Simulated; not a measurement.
# YO6C3H3, revPBE: a self-consistent calculation at fixed positions

Program: an electronic-structure code (development build), plane waves with its own PAW datasets. The cell is a known structure type with other elements put in, at an estimated volume. It was generated, and needn't be a real material.

## Input

Lengths are in Å, energies in eV and positions fractional. Keys for the starting density, mixing and convergence are left out.

```yaml
crystal:
  lattice:
    - [5.132466, 2.963228, 1.302225]
    - [-5.132466, 2.963228, 1.302225]
    - [0.0, -5.926466, 1.302225]
  atoms:
    - { symbol: "Y", position: [0.06803, 0.06803, 0.06803] }
    - { symbol: O, position: [0.1817, 0.1818, 0.785] }
    - { symbol: O, position: [0.785, 0.1817, 0.1818] }
    - { symbol: O, position: [0.1818, 0.785, 0.1817] }
    - { symbol: O, position: [0.4791, 0.4792, 0.7302] }
    - { symbol: O, position: [0.7302, 0.4791, 0.4792] }
    - { symbol: O, position: [0.4792, 0.7302, 0.4791] }
    - { symbol: C, position: [0.4575, 0.4574, 0.9191] }
    - { symbol: C, position: [0.9191, 0.4575, 0.4574] }
    - { symbol: C, position: [0.4574, 0.9191, 0.4575] }
    - { symbol: H, position: [0.693896, 0.693796, 0.213875] }
    - { symbol: H, position: [0.213875, 0.693896, 0.693796] }
    - { symbol: H, position: [0.693796, 0.213875, 0.693896] }
kpoints:
  mp_grid: { grid: [5, 5, 5], shift: [0.5, 0.5, 0.5] }
magnetization:
  spin_polarized: false
scf:
  occupations: { method: gaussian, width: 0.0472 }
  lower_state_search: "off"
hamiltonian:
  pseudopotentials: { kind: paw }
  xc: revpbe
basis:
  ecutwfc: 420
```

## Result

- Free energy: -8072.6034 eV per cell, -620.9695 eV per atom (its zero depends on the PAW datasets)
- Energy extrapolated to zero smearing: -8072.6034 eV per cell
- Valence electrons: 62
- k-points at the start of the run: 23
- Spin: not polarised

Electrons near each atom are the smooth valence density's integral over a sphere (radii in Å: Y 1.40, O 0.95, C 1.06, H 0.66). The spheres may overlap, only waves up to 11 Å⁻¹ are summed, and the values aren't ionic charges.

| Atom | Electrons |
|---|---|
| Y 1 | 8.79 |
| O 2 | 6.04 |
| O 3 | 6.04 |
| O 4 | 6.04 |
| O 5 | 6.01 |
| O 6 | 6.01 |
| O 7 | 6.01 |
| C 8 | 5.78 |
| C 9 | 5.78 |
| C 10 | 5.78 |
| H 11 | 0.94 |
| H 12 | 0.94 |
| H 13 | 0.94 |

Long-wave Fourier components of the smooth valence density, as its integral over the cell times exp(-iG·r), in electrons:

| h k l | d, Å | Re | Im |
|---|---|---|---|
| 0 1 -1 | 5.133 | 6.42 | 0.00 |
| 1 0 -1 | 5.133 | 6.42 | 0.00 |
| 1 -1 0 | 5.133 | 6.42 | 0.00 |
| 1 0 0 | 3.576 | -2.49 | -2.53 |
| 0 1 0 | 3.576 | -2.49 | -2.53 |
| 0 0 1 | 3.576 | -2.49 | -2.53 |
| 1 1 -2 | 2.963 | -8.19 | -0.80 |
| 1 -2 1 | 2.963 | -8.19 | -0.80 |
| 2 -1 -1 | 2.963 | -8.19 | 0.80 |
| 1 1 -1 | 2.934 | 8.52 | 13.0 |
| 1 -1 1 | 2.934 | 8.52 | 13.0 |
| 1 -1 -1 | 2.934 | 8.52 | -13.0 |
| 0 2 -2 | 2.566 | 13.2 | 0.01 |
| 2 0 -2 | 2.566 | 13.2 | -0.01 |

This state isn't known to be the ground state.
